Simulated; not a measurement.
# Ag4O8Fe4, a composed functional: a self-consistent calculation at fixed positions

Program: an electronic-structure code (development build), plane waves with its own PAW datasets. The cell is disordered. It was generated, and needn't be a real material.

## Input

Lengths are in Å, energies in eV and positions fractional. Keys for the starting density, mixing and convergence are left out.

```yaml
crystal:
  lattice:
    - [5.743778, -0.530339, -0.832728]
    - [-0.288705, 6.444423, -0.018145]
    - [0.816447, 1.379719, 5.441057]
  atoms:
    - { symbol: Ag, position: [0.244291, 0.467914, 0.257422] }
    - { symbol: Ag, position: [0.331677, 0.768771, 0.540962] }
    - { symbol: Ag, position: [0.024637, 0.125207, 0.614694] }
    - { symbol: Ag, position: [0.560393, 0.083186, 0.747491] }
    - { symbol: O, position: [0.922141, 0.422107, 0.024646] }
    - { symbol: O, position: [0.595641, 0.809104, 0.209317] }
    - { symbol: O, position: [0.946769, 0.706136, 0.627335] }
    - { symbol: O, position: [0.634205, 0.283424, 0.0329] }
    - { symbol: O, position: [0.782993, 0.277143, 0.31243] }
    - { symbol: O, position: [0.63766, 0.013099, 0.37374] }
    - { symbol: O, position: [0.200057, 0.863998, 0.870964] }
    - { symbol: O, position: [0.0072, 0.766953, 0.125126] }
    - { symbol: Fe, position: [0.680393, 0.666595, 0.910062] }
    - { symbol: Fe, position: [0.659886, 0.514612, 0.485668] }
    - { symbol: Fe, position: [0.323198, 0.393987, 0.819068] }
    - { symbol: Fe, position: [0.281679, 0.052276, 0.145523] }
kpoints:
  mp_grid: { grid: [3, 3, 3], shift: [0.0, 0.0, 0.0] }
magnetization:
  spin_polarized: false
scf:
  occupations: { method: fermi_dirac }
  lower_state_search: "off"
hamiltonian:
  pseudopotentials: { kind: paw }
  xc: { exchange: pbe, correlation: vwn5 }
basis:
  ecutwfc: 420
```

## Result

- Free energy: -53181.4821 eV per cell, -3323.8426 eV per atom (its zero depends on the PAW datasets)
- Energy extrapolated to zero smearing: -53181.0358 eV per cell
- Valence electrons: 188
- k-points at the start of the run: 14
- Spin: not polarised

Electrons near each atom are the smooth valence density's integral over a sphere (radii in Å: Ag 1.40, O 0.95, Fe 1.40). The spheres may overlap, only waves up to 11 Å⁻¹ are summed, and the values aren't ionic charges.

| Atom | Electrons |
|---|---|
| Ag 1 | 18.03 |
| Ag 2 | 18.20 |
| Ag 3 | 17.98 |
| Ag 4 | 18.10 |
| O 5 | 5.40 |
| O 6 | 5.45 |
| O 7 | 5.44 |
| O 8 | 5.45 |
| O 9 | 5.43 |
| O 10 | 5.44 |
| O 11 | 5.46 |
| O 12 | 5.37 |
| Fe 13 | 15.22 |
| Fe 14 | 15.26 |
| Fe 15 | 15.42 |
| Fe 16 | 15.23 |

Long-wave Fourier components of the smooth valence density, as its integral over the cell times exp(-iG·r), in electrons:

| h k l | d, Å | Re | Im |
|---|---|---|---|
| 0 1 0 | 6.215 | -4.11 | -0.45 |
| 1 0 0 | 5.774 | -23.0 | -13.9 |
| 0 0 1 | 5.514 | -7.03 | 11.1 |
| 0 1 1 | 4.707 | -1.69 | 6.66 |
| 1 -1 0 | 4.546 | 3.17 | -1.15 |
| 1 0 1 | 4.018 | -9.47 | -6.97 |
| 1 1 0 | 3.973 | -1.14 | -10.2 |
| 1 0 -1 | 3.959 | 4.85 | 4.44 |
| 1 -1 -1 | 3.819 | 4.43 | -25.0 |
| 0 1 -1 | 3.716 | -4.09 | -14.9 |
| 1 1 1 | 3.499 | -29.5 | 14.8 |
| 1 -1 1 | 3.262 | 10.8 | -7.76 |
| 0 2 0 | 3.108 | 9.81 | -11.7 |
| 0 2 1 | 3.027 | 14.4 | -1.12 |

This state isn't known to be the ground state.
